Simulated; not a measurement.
# O6Ti2Ni2, PBE +U: a self-consistent calculation at fixed positions

Program: an electronic-structure code (development build), plane waves with its own PAW datasets. The cell matches entry 1535271 of the Crystallography Open Database, at 0.999 times its volume per atom.

## Input

Lengths are in Å, energies in eV and positions fractional. Keys for the starting density, mixing and convergence are left out.

```yaml
crystal:
  lattice:
    - [5.44089405, 0.0, 0.0]
    - [3.11142569, 4.46344238, 0.0]
    - [3.11142569, 1.62385147, 4.15758077]
  atoms:
    - { symbol: O, position: [0.53, 0.925, 0.215] }
    - { symbol: O, position: [0.215, 0.53, 0.925] }
    - { symbol: O, position: [0.925, 0.215, 0.53] }
    - { symbol: O, position: [0.47, 0.075, 0.785] }
    - { symbol: O, position: [0.785, 0.47, 0.075] }
    - { symbol: O, position: [0.075, 0.785, 0.47] }
    - { symbol: Ti, position: [0.142, 0.142, 0.142], spin: 1.0 }
    - { symbol: Ti, position: [0.858, 0.858, 0.858], spin: -1.0 }
    - { symbol: Ni, position: [0.352, 0.352, 0.352], spin: 2.0 }
    - { symbol: Ni, position: [0.648, 0.648, 0.648], spin: -2.0 }
kpoints:
  mp_grid: { grid: [4, 4, 4], shift: [0.0, 0.0, 0.0] }
magnetization:
  spin_polarized: true
scf:
  occupations: { method: fermi_dirac }
hamiltonian:
  pseudopotentials: { kind: paw }
  xc: pbe
  hubbard:
    projectors: all-electron-ortho-atomic
    sites:
      - { species: Ni, l: d, u: 7.17, j: 0.54 }
      - { species: Ti, l: d, u: 6.29, j: 0.75 }
basis:
  ecutwfc: 420
```

## Result

- Free energy: -20071.9005 eV per cell, -2007.1901 eV per atom (its zero depends on the PAW datasets)
- Energy extrapolated to zero smearing: -20071.9005 eV per cell
- Valence electrons: 96
- k-points at the start of the run: 14
- Spin: collinear
- Total spin moment of the cell: about 0.0 μB

Electrons near each atom are the smooth valence density's integral over a sphere (radii in Å: O 0.95, Ti 1.40, Ni 1.38). The spheres may overlap, only waves up to 11 Å⁻¹ are summed, and the values aren't ionic charges. The spin moments are the program's own, from other spheres that don't overlap.

| Atom | Electrons | Spin moment, μB |
|---|---|---|
| O 1 | 5.86 | 0.00 |
| O 2 | 5.86 | 0.00 |
| O 3 | 5.86 | 0.00 |
| O 4 | 5.86 | 0.00 |
| O 5 | 5.86 | 0.00 |
| O 6 | 5.86 | 0.00 |
| Ti 7 | 13.29 | -0.01 |
| Ti 8 | 13.29 | 0.01 |
| Ni 9 | 16.99 | 1.75 |
| Ni 10 | 16.99 | -1.75 |

Long-wave Fourier components of the smooth valence density, as its integral over the cell times exp(-iG·r), in electrons:

| h k l | d, Å | Re | Im |
|---|---|---|---|
| 1 1 1 | 4.599 | -2.99 | 0.00 |
| 0 0 1 | 4.158 | -5.83 | 0.00 |
| 0 1 0 | 4.158 | -5.83 | 0.00 |
| 1 0 0 | 4.158 | -5.83 | 0.00 |
| 0 1 1 | 3.686 | -15.4 | 0.00 |
| 1 0 1 | 3.686 | -15.4 | 0.00 |
| 1 1 0 | 3.686 | -15.4 | 0.00 |
| 1 1 2 | 2.705 | -31.3 | 0.00 |
| 1 2 1 | 2.705 | -31.3 | 0.00 |
| 2 1 1 | 2.705 | -31.3 | 0.00 |
| 1 0 -1 | 2.517 | 25.3 | 0.00 |
| 1 -1 0 | 2.517 | 25.3 | 0.00 |
| 0 1 -1 | 2.517 | 25.3 | 0.00 |
| 1 2 2 | 2.332 | 0.12 | 0.00 |

This state isn't known to be the ground state.
